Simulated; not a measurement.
# CoS4In2Ge, PBE: a self-consistent calculation at fixed positions

Program: an electronic-structure code (development build), plane waves with its own PAW datasets. The cell is a known structure type with other elements put in, then strained and with its atoms displaced. It was generated, and needn't be a real material.

## Input

Lengths are in Å, energies in eV and positions fractional. Keys for the starting density, mixing and convergence are left out.

```yaml
crystal:
  lattice:
    - [0.00302, 5.645146, -0.139924]
    - [5.590948, 0.00302, 0.095695]
    - [2.702378, 2.962415, -5.730228]
  atoms:
    - { symbol: Co, position: [0.013415, 0.009816, 0.0009] }
    - { symbol: S, position: [0.37537, 0.379553, 0.741597] }
    - { symbol: S, position: [0.601619, 0.128954, 0.260002] }
    - { symbol: S, position: [0.871082, 0.897899, 0.739684] }
    - { symbol: S, position: [0.122615, 0.597226, 0.288248] }
    - { symbol: In, position: [0.75897, 0.239431, 0.503568] }
    - { symbol: In, position: [0.24114, 0.744163, 0.509006] }
    - { symbol: Ge, position: [0.486352, 0.504136, 0.003613] }
kpoints:
  mp_grid: { grid: [4, 4, 3], shift: [0.0, 0.0, 0.5] }
magnetization:
  spin_polarized: false
scf:
  occupations: { method: fermi_dirac }
  lower_state_search: "off"
hamiltonian:
  pseudopotentials: { kind: paw }
  xc: pbe
basis:
  ecutwfc: 420
```

## Result

- Free energy: -24224.0058 eV per cell, -3028.0007 eV per atom (its zero depends on the PAW datasets)
- Energy extrapolated to zero smearing: -24223.8738 eV per cell
- Valence electrons: 81
- k-points at the start of the run: 26
- Spin: not polarised

Electrons near each atom are the smooth valence density's integral over a sphere (radii in Å: Co 1.39, S 1.32, In 1.40, Ge 1.40). The spheres may overlap, only waves up to 11 Å⁻¹ are summed, and the values aren't ionic charges.

| Atom | Electrons |
|---|---|
| Co 1 | 16.21 |
| S 2 | 5.47 |
| S 3 | 5.41 |
| S 4 | 5.50 |
| S 5 | 5.55 |
| In 6 | 11.73 |
| In 7 | 11.70 |
| Ge 8 | 12.78 |

Long-wave Fourier components of the smooth valence density, as its integral over the cell times exp(-iG·r), in electrons:

| h k l | d, Å | Re | Im |
|---|---|---|---|
| 0 0 1 | 5.700 | 4.18 | 0.64 |
| 1 0 1 | 5.157 | 1.39 | -1.14 |
| 0 1 0 | 5.086 | 3.32 | -1.73 |
| 1 0 0 | 4.960 | 3.91 | -2.65 |
| 0 1 1 | 4.952 | 2.84 | -0.08 |
| 1 1 1 | 3.974 | 6.73 | -1.81 |
| 1 -1 0 | 3.965 | 6.95 | 2.54 |
| 1 -1 1 | 3.348 | 39.6 | 11.2 |
| 1 1 2 | 3.276 | 38.5 | -14.4 |
| 1 1 0 | 3.244 | 38.4 | 11.3 |
| 1 0 2 | 3.226 | 4.72 | -1.02 |
| 0 1 -1 | 3.193 | 3.74 | -1.52 |
| 1 -1 -1 | 3.170 | 39.5 | -10.6 |
| 0 1 2 | 3.094 | 3.25 | -0.38 |

This state isn't known to be the ground state.
